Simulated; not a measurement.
# Ba6N4Sn4Co, a composed functional: a self-consistent calculation at fixed positions

Program: an electronic-structure code (development build), plane waves with its own PAW datasets. The cell is a crystal's, with a point defect. It was generated, and needn't be a real material.

## Input

Lengths are in Å, energies in eV and positions fractional. Keys for the starting density, mixing and convergence are left out.

```yaml
crystal:
  lattice:
    - [9.728154, -0.120919, -0.082091]
    - [-0.050866, 4.099496, -0.045094]
    - [-4.17437, -0.052616, 9.624084]
  atoms:
    - { symbol: Ba, position: [0.028511, 0.247187, 0.177044] }
    - { symbol: Ba, position: [0.969, 0.768354, 0.825082] }
    - { symbol: "N", position: [0.07377, 0.255421, 0.674853] }
    - { symbol: "N", position: [0.922729, 0.758802, 0.318905] }
    - { symbol: "N", position: [0.186589, 0.243929, 0.000313] }
    - { symbol: "N", position: [0.812793, 0.752697, 0.996894] }
    - { symbol: Sn, position: [0.243579, 0.227611, 0.839379] }
    - { symbol: Sn, position: [0.748585, 0.744087, 0.15289] }
    - { symbol: Sn, position: [0.416015, 0.265718, 0.444116] }
    - { symbol: Sn, position: [0.57835, 0.75359, 0.54903] }
    - { symbol: Ba, position: [0.613902, 0.25508, 0.854179] }
    - { symbol: Ba, position: [0.386064, 0.73495, 0.151386] }
    - { symbol: Ba, position: [0.806299, 0.23389, 0.436226] }
    - { symbol: Ba, position: [0.192615, 0.75743, 0.558296] }
    - { symbol: Co, position: [0.683904, 0.282631, 0.158913] }
kpoints:
  mp_grid: { grid: [2, 5, 2], shift: [0.0, 0.5, 0.0] }
magnetization:
  spin_polarized: false
scf:
  occupations: { method: gaussian, width: 0.0361 }
  lower_state_search: "off"
hamiltonian:
  pseudopotentials: { kind: paw }
  xc: { exchange: b88, correlation: lyp }
basis:
  ecutwfc: 420
```

## Result

- Free energy: -66647.8645 eV per cell, -4443.1910 eV per atom (its zero depends on the PAW datasets)
- Energy extrapolated to zero smearing: -66647.8610 eV per cell
- Valence electrons: 153
- k-points at the start of the run: 12
- Spin: not polarised

Electrons near each atom are the smooth valence density's integral over a sphere (radii in Å: Ba 1.40, N 1.02, Sn 1.40, Co 1.39). The spheres may overlap, only waves up to 11 Å⁻¹ are summed, and the values aren't ionic charges.

| Atom | Electrons |
|---|---|
| Ba 1 | 7.43 |
| Ba 2 | 7.42 |
| N 3 | 4.89 |
| N 4 | 4.86 |
| N 5 | 4.79 |
| N 6 | 4.79 |
| Sn 7 | 12.97 |
| Sn 8 | 13.61 |
| Sn 9 | 12.60 |
| Sn 10 | 12.58 |
| Ba 11 | 7.43 |
| Ba 12 | 7.41 |
| Ba 13 | 7.50 |
| Ba 14 | 7.42 |
| Co 15 | 17.47 |

Long-wave Fourier components of the smooth valence density, as its integral over the cell times exp(-iG·r), in electrons:

| h k l | d, Å | Re | Im |
|---|---|---|---|
| 0 0 1 | 9.587 | 6.13 | -14.6 |
| 1 0 0 | 8.889 | -6.55 | 14.9 |
| 1 0 -1 | 8.449 | -15.8 | 2.82 |
| 1 0 1 | 5.499 | 38.0 | 14.8 |
| 1 0 -2 | 5.190 | -34.5 | -10.5 |
| 2 0 -1 | 4.854 | -35.2 | -15.2 |
| 0 0 2 | 4.793 | 4.28 | -12.9 |
| 2 0 0 | 4.444 | -17.3 | -11.4 |
| 2 0 -2 | 4.224 | 22.6 | -4.98 |
| 0 1 0 | 4.098 | -1.49 | -14.3 |
| 0 1 -1 | 3.799 | -1.61 | -11.9 |
| 1 -1 0 | 3.767 | 17.3 | -8.03 |
| 0 1 1 | 3.738 | -0.19 | -2.74 |
| 1 -1 -1 | 3.702 | 8.66 | -15.7 |

This state isn't known to be the ground state.
